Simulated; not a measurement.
# Fe4Te4O16, a composed functional: a self-consistent calculation at fixed positions

Program: an electronic-structure code (development build), plane waves with its own PAW datasets. The cell is a slab in vacuum. It was generated, and needn't be a real material.

## Input

Lengths are in Å, energies in eV and positions fractional. Keys for the starting density, mixing and convergence are left out.

```yaml
crystal:
  lattice:
    - [7.241257, 0.0, 0.0]
    - [1.786049, -9.325468, 0.0]
    - [0.0, 0.0, 22.23239367]
  atoms:
    - { symbol: Fe, position: [0.214905, 0.35812, 0.38262359] }
    - { symbol: Fe, position: [0.318647, 0.050983, 0.51346746] }
    - { symbol: Fe, position: [0.908834, 0.313115, 0.48887611] }
    - { symbol: Fe, position: [0.020158, 0.00772, 0.617675] }
    - { symbol: Te, position: [0.871088, 0.947396, 0.47812884] }
    - { symbol: Te, position: [0.970315, 0.637302, 0.60786864] }
    - { symbol: Te, position: [0.254228, 0.721306, 0.40434126] }
    - { symbol: Te, position: [0.359161, 0.421101, 0.52718385] }
    - { symbol: O, position: [0.886829, 0.436206, 0.40372732] }
    - { symbol: O, position: [0.021799, 0.113408, 0.5398613] }
    - { symbol: O, position: [0.233712, 0.250192, 0.46488646] }
    - { symbol: O, position: [0.324875, 0.954152, 0.58916072] }
    - { symbol: O, position: [0.239806, 0.541136, 0.44629269] }
    - { symbol: O, position: [0.38942, 0.241255, 0.57252874] }
    - { symbol: O, position: [0.843917, 0.155009, 0.42714495] }
    - { symbol: O, position: [0.956406, 0.835644, 0.55457858] }
    - { symbol: O, position: [0.200067, 0.91477, 0.45858513] }
    - { symbol: O, position: [0.298062, 0.600499, 0.59044085] }
    - { symbol: O, position: [0.906315, 0.781713, 0.41392062] }
    - { symbol: O, position: [0.990822, 0.47723, 0.54172313] }
    - { symbol: O, position: [0.611774, 0.995174, 0.48872907] }
    - { symbol: O, position: [0.709431, 0.678625, 0.61280471] }
    - { symbol: O, position: [0.514176, 0.701825, 0.382325] }
    - { symbol: O, position: [0.644096, 0.387459, 0.51407624] }
kpoints:
  mp_grid: { grid: [3, 2, 1], shift: [0.5, 0.0, 0.0] }
magnetization:
  spin_polarized: false
scf:
  occupations: { method: gaussian, width: 0.0267 }
  lower_state_search: "off"
hamiltonian:
  pseudopotentials: { kind: paw }
  xc: { exchange: r2scan, correlation: pbesol }
efield:
  axis: 3
  dipole_correction: true
basis:
  ecutwfc: 500
```

## Result

- Free energy: -55048.2530 eV per cell, -2293.6772 eV per atom (its zero depends on the PAW datasets)
- Energy extrapolated to zero smearing: -55048.2480 eV per cell
- Valence electrons: 224
- k-points at the start of the run: 4
- Spin: not polarised

Electrons near each atom are the smooth valence density's integral over a sphere (radii in Å: Fe 1.40, Te 1.40, O 0.95). The spheres may overlap, only waves up to 11 Å⁻¹ are summed, and the values aren't ionic charges.

| Atom | Electrons |
|---|---|
| Fe 1 | 14.82 |
| Fe 2 | 15.31 |
| Fe 3 | 15.13 |
| Fe 4 | 14.97 |
| Te 5 | 14.14 |
| Te 6 | 14.12 |
| Te 7 | 14.14 |
| Te 8 | 13.92 |
| O 9 | 5.29 |
| O 10 | 5.54 |
| O 11 | 5.53 |
| O 12 | 5.39 |
| O 13 | 5.66 |
| O 14 | 5.56 |
| O 15 | 5.42 |
| O 16 | 5.65 |
| O 17 | 5.56 |
| O 18 | 5.45 |
| O 19 | 5.47 |
| O 20 | 5.55 |
| O 21 | 5.68 |
| O 22 | 5.59 |
| O 23 | 5.52 |
| O 24 | 5.56 |

Long-wave Fourier components of the smooth valence density, as its integral over the cell times exp(-iG·r), in electrons:

| h k l | d, Å | Re | Im |
|---|---|---|---|
| 0 0 1 | 22.232 | -198 | 1.81 |
| 0 0 2 | 11.116 | 131 | -2.57 |
| 0 1 0 | 9.325 | 1.16 | -3.43 |
| 0 1 1 | 8.600 | -9.16 | 19.1 |
| 0 1 -1 | 8.600 | 1.61 | -2.55 |
| 0 0 3 | 7.411 | -53.7 | 1.98 |
| 0 1 2 | 7.144 | 16.9 | -35.0 |
| 0 1 -2 | 7.144 | 3.50 | -5.66 |
| 1 0 0 | 7.112 | 45.8 | -37.1 |
| 1 0 1 | 6.774 | -46.2 | 39.6 |
| 1 0 -1 | 6.774 | -30.9 | 23.3 |
| 1 1 0 | 6.250 | 2.77 | 11.4 |
| 1 1 1 | 6.017 | -3.48 | -10.3 |
| 1 1 -1 | 6.017 | -2.44 | -9.62 |

This state isn't known to be the ground state.
